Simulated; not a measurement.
# Al4Er2, PBE: a self-consistent calculation at fixed positions

Program: an electronic-structure code (development build), plane waves with its own PAW datasets. The cell is a known structure type with other elements put in, at an estimated volume. It was generated, and needn't be a real material.

## Input

Lengths are in Å, energies in eV and positions fractional. Keys for the starting density, mixing and convergence are left out.

```yaml
crystal:
  lattice:
    - [0.0, 3.860429, 3.860429]
    - [3.860429, 0.0, 3.860429]
    - [3.860429, 3.860429, 0.0]
  atoms:
    - { symbol: Al, position: [0.625, 0.625, 0.625] }
    - { symbol: Al, position: [0.125, 0.625, 0.625] }
    - { symbol: Al, position: [0.625, 0.625, 0.125] }
    - { symbol: Al, position: [0.625, 0.125, 0.625] }
    - { symbol: Er, position: [0.0, 0.0, 0.0] }
    - { symbol: Er, position: [0.25, 0.25, 0.25] }
kpoints:
  mp_grid: { grid: [4, 4, 4], shift: [0.0, 0.0, 0.0] }
magnetization:
  spin_polarized: false
scf:
  occupations: { method: fermi_dirac }
  lower_state_search: "off"
hamiltonian:
  pseudopotentials: { kind: paw }
  xc: pbe
basis:
  ecutwfc: 420
```

## Result

- Free energy: -26325.0888 eV per cell, -4387.5148 eV per atom (its zero depends on the PAW datasets)
- Energy extrapolated to zero smearing: -26324.5497 eV per cell
- Valence electrons: 56
- k-points at the start of the run: 8
- Spin: not polarised

Electrons near each atom are the smooth valence density's integral over a sphere (radii in Å: Al 1.40, Er 1.40). The spheres may overlap, only waves up to 11 Å⁻¹ are summed, and the values aren't ionic charges.

| Atom | Electrons |
|---|---|
| Al 1 | 2.24 |
| Al 2 | 2.24 |
| Al 3 | 2.24 |
| Al 4 | 2.24 |
| Er 5 | 20.09 |
| Er 6 | 20.09 |

Long-wave Fourier components of the smooth valence density, as its integral over the cell times exp(-iG·r), in electrons:

| h k l | d, Å | Re | Im |
|---|---|---|---|
| 0 0 1 | 4.458 | 15.7 | -15.7 |
| 0 1 0 | 4.458 | 15.7 | -15.7 |
| 1 0 0 | 4.458 | 15.7 | -15.7 |
| 1 1 1 | 4.458 | 15.7 | 15.7 |
| 0 1 -1 | 2.730 | 27.2 | 0.00 |
| 1 0 -1 | 2.730 | 27.2 | 0.00 |
| 1 1 2 | 2.730 | 27.2 | 0.00 |
| 1 2 1 | 2.730 | 27.2 | 0.00 |
| 1 -1 0 | 2.730 | 27.2 | 0.00 |
| 2 1 1 | 2.730 | 27.2 | 0.00 |
| 0 1 2 | 2.328 | 12.0 | 12.0 |
| 0 2 1 | 2.328 | 12.0 | 12.0 |
| 1 0 2 | 2.328 | 12.0 | 12.0 |
| 1 1 -1 | 2.328 | 12.0 | -12.0 |

This state isn't known to be the ground state.
